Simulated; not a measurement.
# Ba2O6Ce2, PBE +U: a self-consistent calculation at fixed positions

Program: an electronic-structure code (development build), plane waves with its own PAW datasets. The cell is strained, with displaced atoms. It was generated, and needn't be a real material.

## Input

Lengths are in Å, energies in eV and positions fractional. Keys for the starting density, mixing and convergence are left out.

```yaml
crystal:
  lattice:
    - [6.209049, 0.006473, -0.026877]
    - [3.099807, 5.494669, 0.017767]
    - [3.074086, 1.85903, 5.217124]
  atoms:
    - { symbol: Ba, position: [0.249203, 0.25583, 0.229569] }
    - { symbol: Ba, position: [0.755823, 0.758834, 0.753562] }
    - { symbol: O, position: [0.790347, 0.702526, 0.26826] }
    - { symbol: O, position: [0.239075, 0.788418, 0.716757] }
    - { symbol: O, position: [0.716499, 0.248113, 0.792088] }
    - { symbol: O, position: [0.209626, 0.306715, 0.742863] }
    - { symbol: O, position: [0.755699, 0.197812, 0.302983] }
    - { symbol: O, position: [0.310887, 0.754747, 0.204486] }
    - { symbol: Ce, position: [0.029645, 0.009125, 0.976052] }
    - { symbol: Ce, position: [0.493675, 0.507843, 0.515692] }
kpoints:
  mp_grid: { grid: [4, 4, 4], shift: [0.0, 0.5, 0.0] }
magnetization:
  spin_polarized: true
scf:
  occupations: { method: fermi_dirac }
hamiltonian:
  pseudopotentials: { kind: paw }
  xc: pbe
  hubbard:
    projectors: all-electron-ortho-atomic
    sites: [{ species: Ce, l: f, u_eff: 5.95 }]
    double_counting: amf
basis:
  ecutwfc: 420
```

## Result

- Free energy: -28471.2668 eV per cell, -2847.1267 eV per atom (its zero depends on the PAW datasets)
- Energy extrapolated to zero smearing: -28471.2668 eV per cell
- Valence electrons: 80
- k-points at the start of the run: 32
- Spin: collinear, with every site's spin moment under 0.01 μB

Electrons near each atom are the smooth valence density's integral over a sphere (radii in Å: Ba 1.40, O 0.95, Ce 1.40). The spheres may overlap, only waves up to 11 Å⁻¹ are summed, and the values aren't ionic charges.

| Atom | Electrons |
|---|---|
| Ba 1 | 7.32 |
| Ba 2 | 7.33 |
| O 3 | 5.60 |
| O 4 | 5.68 |
| O 5 | 5.65 |
| O 6 | 5.69 |
| O 7 | 5.58 |
| O 8 | 5.64 |
| Ce 9 | 9.60 |
| Ce 10 | 9.68 |

Long-wave Fourier components of the smooth valence density, as its integral over the cell times exp(-iG·r), in electrons:

| h k l | d, Å | Re | Im |
|---|---|---|---|
| 0 0 1 | 5.220 | 0.07 | 2.27 |
| 0 1 0 | 5.165 | -0.11 | 0.18 |
| 1 0 0 | 5.130 | 0.27 | -1.44 |
| 1 1 1 | 5.104 | -2.22 | 0.15 |
| 0 1 1 | 4.518 | 13.4 | -0.94 |
| 1 1 0 | 4.455 | 13.1 | -1.17 |
| 1 0 1 | 4.419 | 13.0 | -1.16 |
| 1 0 -1 | 3.191 | 6.74 | -3.35 |
| 0 1 -1 | 3.172 | 7.71 | -0.56 |
| 1 1 2 | 3.166 | 8.52 | -0.10 |
| 1 2 1 | 3.154 | 8.60 | -2.37 |
| 1 -1 0 | 3.153 | 7.31 | 1.19 |
| 2 1 1 | 3.104 | 8.38 | 0.33 |
| 0 1 2 | 2.733 | 6.99 | 1.60 |

This state isn't known to be the ground state. An open f shell has many self-consistent states, and a run often ends in a higher one.
